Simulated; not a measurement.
# Sb2Be2Na2, PBE: a self-consistent calculation at fixed positions

Program: an electronic-structure code (development build), plane waves with its own PAW datasets. The cell is strained, with displaced atoms. It was generated, and needn't be a real material.

## Input

Lengths are in Å, energies in eV and positions fractional. Keys for the starting density, mixing and convergence are left out.

```yaml
crystal:
  lattice:
    - [4.145322, -0.071031, -0.044362]
    - [-2.134176, 3.608798, 0.071183]
    - [-0.099772, 0.127256, 9.420406]
  atoms:
    - { symbol: Sb, position: [0.32626, 0.666377, 0.249984] }
    - { symbol: Sb, position: [0.655879, 0.327348, 0.750955] }
    - { symbol: Be, position: [0.31856, 0.66926, 0.750019] }
    - { symbol: Be, position: [0.682571, 0.339663, 0.245856] }
    - { symbol: Na, position: [0.008999, 0.00325, 0.999659] }
    - { symbol: Na, position: [0.00287, 0.995147, 0.499435] }
kpoints:
  mp_grid: { grid: [5, 5, 2], shift: [0.0, 0.0, 0.0] }
magnetization:
  spin_polarized: false
scf:
  occupations: { method: fermi_dirac }
  lower_state_search: "off"
hamiltonian:
  pseudopotentials: { kind: paw }
  xc: pbe
basis:
  ecutwfc: 420
```

## Result

- Free energy: -16128.2762 eV per cell, -2688.0460 eV per atom (its zero depends on the PAW datasets)
- Energy extrapolated to zero smearing: -16128.2750 eV per cell
- Valence electrons: 52
- k-points at the start of the run: 26
- Spin: not polarised

Electrons near each atom are the smooth valence density's integral over a sphere (radii in Å: Sb 1.40, Be 1.31, Na 1.40). The spheres may overlap, only waves up to 11 Å⁻¹ are summed, and the values aren't ionic charges.

| Atom | Electrons |
|---|---|
| Sb 1 | 13.33 |
| Sb 2 | 13.33 |
| Be 3 | 1.88 |
| Be 4 | 1.89 |
| Na 5 | 8.22 |
| Na 6 | 8.21 |

Long-wave Fourier components of the smooth valence density, as the integral over the cell of the density times exp(-iG·r), in electrons:

| h k l | d, Å | Re | Im |
|---|---|---|---|
| 0 0 1 | 9.416 | 0.13 | -0.01 |
| 0 0 2 | 4.708 | -10.9 | 0.17 |
| 1 -1 0 | 3.637 | 2.82 | -1.01 |
| 0 1 0 | 3.571 | 3.45 | -0.10 |
| 1 0 0 | 3.532 | 3.15 | -1.11 |
| 1 -1 -1 | 3.430 | -15.9 | -0.56 |
| 0 1 1 | 3.369 | 15.9 | -0.06 |
| 1 -1 1 | 3.357 | 15.6 | 0.60 |
| 1 0 -1 | 3.312 | 15.3 | 0.74 |
| 0 1 -1 | 3.310 | -15.7 | -0.78 |
| 1 0 1 | 3.302 | -15.3 | -1.15 |
| 0 0 3 | 3.139 | -0.22 | -0.03 |
| 1 -1 -2 | 2.924 | 22.5 | -0.26 |
| 0 1 2 | 2.882 | 22.0 | 0.25 |

This state isn't known to be the ground state.
